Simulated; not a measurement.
# CdHgO2, r2SCAN +U with spin-orbit coupling: a self-consistent calculation at fixed positions

Program: an electronic-structure code (development build), plane waves with its own PAW datasets. The cell matches entry 2002689 of the Crystallography Open Database, at 0.996 times its volume per atom.

## Input

Lengths are in Å, energies in eV and positions fractional. Keys for the starting density, mixing and convergence are left out.

```yaml
crystal:
  lattice:
    - [2.962933, 1.723924, 0.0]
    - [2.962933, -1.723924, 0.0]
    - [0.129055, 0.0, -5.867516]
  atoms:
    - { symbol: Cd, position: [0.0, 0.0, 0.0] }
    - { symbol: Hg, position: [0.5, 0.5, 0.5] }
    - { symbol: O, position: [0.3343, 0.3343, 0.2067] }
    - { symbol: O, position: [0.6657, 0.6657, 0.7933] }
kpoints:
  mp_grid: { grid: [6, 6, 3], shift: [0.0, 0.0, 0.0] }
magnetization:
  noncollinear: true
  spin_orbit: true
scf:
  occupations: { method: fermi_dirac, width: 0.0394 }
hamiltonian:
  pseudopotentials: { kind: paw_fr }
  xc: r2scan
  hubbard:
    projectors: all-electron-ortho-atomic
    sites: [{ species: Cd, l: d, u_eff: 8.37 }]
basis:
  ecutwfc: 500
```

## Result

- Free energy: -23198.2670 eV per cell, -5799.5667 eV per atom (its zero depends on the PAW datasets)
- Energy extrapolated to zero smearing: -23198.2670 eV per cell
- Valence electrons: 52
- k-points at the start of the run: 34
- Spin: spinor wavefunctions, with every site's spin moment under 0.01 μB

Electrons near each atom are the smooth valence density's integral over a sphere (radii in Å: Cd 1.40, Hg 1.40, O 0.95). The spheres may overlap, only waves up to 11 Å⁻¹ are summed, and the values aren't ionic charges.

| Atom | Electrons |
|---|---|
| Cd 1 | 18.67 |
| Hg 2 | 18.76 |
| O 3 | 5.65 |
| O 4 | 5.65 |

Eigenvalues of the Hubbard occupation matrices (spin and orbital together):

- Cd 1 4d: 1.00 1.00 1.00 1.00 1.00 1.00 1.00 1.00 1.00 1.00

Long-wave Fourier components of the smooth valence density, as its integral over the cell times exp(-iG·r), in electrons:

| h k l | d, Å | Re | Im |
|---|---|---|---|
| 0 0 1 | 5.867 | 3.38 | 0.00 |
| 0 1 0 | 2.980 | -3.47 | 0.00 |
| 1 0 0 | 2.980 | -3.47 | 0.00 |
| 1 1 0 | 2.962 | 21.3 | 0.00 |
| 0 0 2 | 2.934 | 17.9 | 0.00 |
| 0 1 1 | 2.669 | 15.6 | 0.00 |
| 1 0 1 | 2.669 | 15.6 | 0.00 |
| 1 1 1 | 2.668 | 7.02 | 0.00 |
| 0 1 -1 | 2.645 | 29.1 | 0.00 |
| 1 0 -1 | 2.645 | 29.1 | 0.00 |
| 1 1 -1 | 2.621 | -6.56 | 0.00 |
| 1 1 2 | 2.108 | 24.3 | 0.00 |
| 0 1 2 | 2.102 | 1.30 | 0.00 |
| 1 0 2 | 2.102 | 1.30 | 0.00 |

This state isn't known to be the ground state.
